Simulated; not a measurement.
# Bi4O6, PBEsol: a self-consistent calculation at fixed positions

Program: an electronic-structure code (development build), plane waves with its own PAW datasets. The cell is a slab in vacuum. It was generated, and needn't be a real material.

## Input

Lengths are in Å, energies in eV and positions fractional. Keys for the starting density, mixing and convergence are left out.

```yaml
crystal:
  lattice:
    - [5.637834, 0.0, 0.0]
    - [-0.196118, -7.84139, 0.0]
    - [0.0, 0.0, 19.12372036]
  atoms:
    - { symbol: Bi, position: [0.492082, 0.37335, 0.44600665] }
    - { symbol: Bi, position: [0.500451, 0.864627, 0.44868345] }
    - { symbol: Bi, position: [0.028045, 0.126921, 0.55552582] }
    - { symbol: Bi, position: [0.008899, 0.626455, 0.55349472] }
    - { symbol: O, position: [0.263724, 0.387224, 0.55252545] }
    - { symbol: O, position: [0.257635, 0.122273, 0.4545407] }
    - { symbol: O, position: [0.748619, 0.625064, 0.44997055] }
    - { symbol: O, position: [0.257769, 0.626039, 0.44447418] }
    - { symbol: O, position: [0.751753, 0.887836, 0.54329261] }
    - { symbol: O, position: [0.744402, 0.141461, 0.44962618] }
kpoints:
  mp_grid: { grid: [3, 3, 1], shift: [0.0, 0.5, 0.0] }
magnetization:
  spin_polarized: false
scf:
  occupations: { method: gaussian, width: 0.1754 }
  lower_state_search: "off"
hamiltonian:
  pseudopotentials: { kind: paw }
  xc: pbesol
efield:
  axis: 3
  dipole_correction: true
  amplitude: -0.113
basis:
  ecutwfc: 420
```

## Result

- Free energy: -52322.3736 eV per cell, -5232.2374 eV per atom (its zero depends on the PAW datasets)
- Energy extrapolated to zero smearing: -52322.3340 eV per cell
- Valence electrons: 96
- k-points at the start of the run: 5
- Spin: not polarised

Electrons near each atom are the smooth valence density's integral over a sphere (radii in Å: Bi 1.40, O 0.95). The spheres may overlap, only waves up to 11 Å⁻¹ are summed, and the values aren't ionic charges.

| Atom | Electrons |
|---|---|
| Bi 1 | 12.56 |
| Bi 2 | 12.57 |
| Bi 3 | 12.54 |
| Bi 4 | 12.51 |
| O 5 | 5.48 |
| O 6 | 5.47 |
| O 7 | 5.45 |
| O 8 | 5.46 |
| O 9 | 5.48 |
| O 10 | 5.41 |

Long-wave Fourier components of the smooth valence density, as its integral over the cell times exp(-iG·r), in electrons:

| h k l | d, Å | Re | Im |
|---|---|---|---|
| 0 0 1 | 19.124 | -89.6 | -3.63 |
| 0 0 2 | 9.562 | 71.9 | 6.82 |
| 0 1 0 | 7.841 | -0.88 | 0.14 |
| 0 1 1 | 7.255 | 1.13 | 0.32 |
| 0 1 -1 | 7.255 | 0.17 | -0.73 |
| 0 0 3 | 6.375 | -47.1 | -9.17 |
| 0 1 2 | 6.063 | -0.84 | -0.52 |
| 0 1 -2 | 6.063 | 0.76 | 1.25 |
| 1 0 0 | 5.636 | -1.28 | -3.25 |
| 1 0 1 | 5.406 | 2.35 | 18.2 |
| 1 0 -1 | 5.406 | 0.29 | -12.4 |
| 0 1 3 | 4.946 | 0.06 | 0.42 |
| 0 1 -3 | 4.946 | -1.65 | -1.56 |
| 1 0 2 | 4.855 | -3.22 | -29.6 |

This state isn't known to be the ground state.
